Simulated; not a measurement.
# Ni4, PBE: a self-consistent calculation at fixed positions

Program: an electronic-structure code (development build), plane waves with its own PAW datasets. The cell is a known structure type with other elements put in, at an estimated volume. It was generated, and needn't be a real material.

## Input

Lengths are in Å, energies in eV and positions fractional. Keys for the starting density, mixing and convergence are left out.

```yaml
crystal:
  lattice:
    - [1.907016, 3.230079, 0.0]
    - [1.907016, -3.230079, 0.0]
    - [0.0, 0.0, -3.814875]
  atoms:
    - { symbol: Ni, position: [0.1549, 0.8451, 0.919] }
    - { symbol: Ni, position: [0.3451, 0.6549, 0.419] }
    - { symbol: Ni, position: [0.8451, 0.1549, 0.081] }
    - { symbol: Ni, position: [0.6549, 0.3451, 0.581] }
kpoints:
  mp_grid: { grid: [6, 6, 5], shift: [0.5, 0.5, 0.5] }
magnetization:
  spin_polarized: false
scf:
  occupations: { method: fermi_dirac }
  lower_state_search: "off"
hamiltonian:
  pseudopotentials: { kind: paw }
  xc: pbe
basis:
  ecutwfc: 420
```

## Result

- Free energy: -23356.0067 eV per cell, -5839.0017 eV per atom (its zero depends on the PAW datasets)
- Energy extrapolated to zero smearing: -23355.8474 eV per cell
- Valence electrons: 72
- k-points at the start of the run: 36
- Spin: not polarised

Electrons near each atom are the smooth valence density's integral over a sphere (radii in Å: Ni 1.38). The spheres may overlap, only waves up to 11 Å⁻¹ are summed, and the values aren't ionic charges.

| Atom | Electrons |
|---|---|
| Ni 1 | 18.15 |
| Ni 2 | 18.15 |
| Ni 3 | 18.15 |
| Ni 4 | 18.15 |

Long-wave Fourier components of the smooth valence density, as its integral over the cell times exp(-iG·r), in electrons:

| h k l | d, Å | Re | Im |
|---|---|---|---|
| 1 -1 0 | 3.230 | -20.6 | 0.00 |
| 0 1 1 | 2.489 | 24.0 | 0.00 |
| 0 1 -1 | 2.489 | 24.0 | 0.00 |
| 1 0 1 | 2.489 | 24.0 | 0.00 |
| 1 0 -1 | 2.489 | 24.0 | 0.00 |
| 1 -1 1 | 2.465 | 22.1 | 0.00 |
| 1 -1 -1 | 2.465 | -22.1 | 0.00 |
| 0 0 2 | 1.907 | 21.1 | 0.00 |
| 1 1 0 | 1.907 | 40.1 | 0.00 |
| 1 -2 1 | 1.683 | -30.3 | 0.00 |
| 1 -2 -1 | 1.683 | -30.3 | 0.00 |
| 2 -1 1 | 1.683 | -30.3 | 0.00 |
| 2 -1 -1 | 1.683 | -30.3 | 0.00 |
| 0 1 2 | 1.649 | -24.5 | 0.00 |

This state isn't known to be the ground state.
